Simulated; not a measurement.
# Mn2N2, r2SCAN: a self-consistent calculation at fixed positions

Program: an electronic-structure code (development build), plane waves with its own PAW datasets. The cell is a known structure type with other elements put in, at an estimated volume. It was generated, and needn't be a real material.

## Input

Lengths are in Å, energies in eV and positions fractional. Keys for the starting density, mixing and convergence are left out.

```yaml
crystal:
  lattice:
    - [4.21064531, 2.10532265, 2.10532265]
    - [2.10532265, 4.21064531, 2.10532265]
    - [2.10532265, 2.10532265, 4.21064531]
  atoms:
    - { symbol: Mn, position: [0.0, 0.0, 0.0], spin: 4.0 }
    - { symbol: Mn, position: [0.5, 0.5, 0.5], spin: 4.0 }
    - { symbol: "N", position: [0.25, 0.25, 0.25] }
    - { symbol: "N", position: [0.75, 0.75, 0.75] }
kpoints:
  mp_grid: { grid: [7, 7, 7], shift: [0.0, 0.0, 0.0] }
magnetization:
  spin_polarized: true
scf:
  occupations: { method: fermi_dirac }
hamiltonian:
  pseudopotentials: { kind: paw }
  xc: r2scan
basis:
  ecutwfc: 500
```

## Result

- Free energy: -8579.7554 eV per cell, -2144.9388 eV per atom (its zero depends on the PAW datasets)
- Energy extrapolated to zero smearing: -8579.7291 eV per cell
- Valence electrons: 40
- k-points at the start of the run: 44
- Spin: collinear
- Total spin moment of the cell: about 7.4 μB

Electrons near each atom are the smooth valence density's integral over a sphere (radii in Å: Mn 1.40, N 1.02). The spheres may overlap, only waves up to 11 Å⁻¹ are summed, and the values aren't ionic charges. The spin moments are the program's own, from other spheres that don't overlap.

| Atom | Electrons | Spin moment, μB |
|---|---|---|
| Mn 1 | 14.83 | 3.36 |
| Mn 2 | 14.83 | 3.36 |
| N 3 | 4.98 | 0.02 |
| N 4 | 4.98 | 0.02 |

Long-wave Fourier components of the smooth valence density, as its integral over the cell times exp(-iG·r), in electrons:

| h k l | d, Å | Re | Im |
|---|---|---|---|
| 0 1 1 | 2.431 | 12.3 | 0.00 |
| 1 0 1 | 2.431 | 12.3 | 0.00 |
| 1 1 0 | 2.431 | 12.3 | 0.00 |
| 2 2 2 | 2.431 | 12.3 | 0.00 |
| 2 1 1 | 2.105 | 20.4 | 0.00 |
| 1 1 2 | 2.105 | 20.4 | 0.00 |
| 1 2 1 | 2.105 | 20.4 | 0.00 |
| 0 1 -1 | 1.489 | 12.3 | 0.00 |
| 1 0 -1 | 1.489 | 12.3 | 0.00 |
| 1 -1 0 | 1.489 | 12.3 | 0.00 |
| 3 2 3 | 1.489 | 12.3 | 0.00 |
| 3 3 2 | 1.489 | 12.3 | 0.00 |
| 2 3 3 | 1.489 | 12.3 | 0.00 |
| 0 0 2 | 1.270 | 6.67 | 0.00 |

This state isn't known to be the ground state.
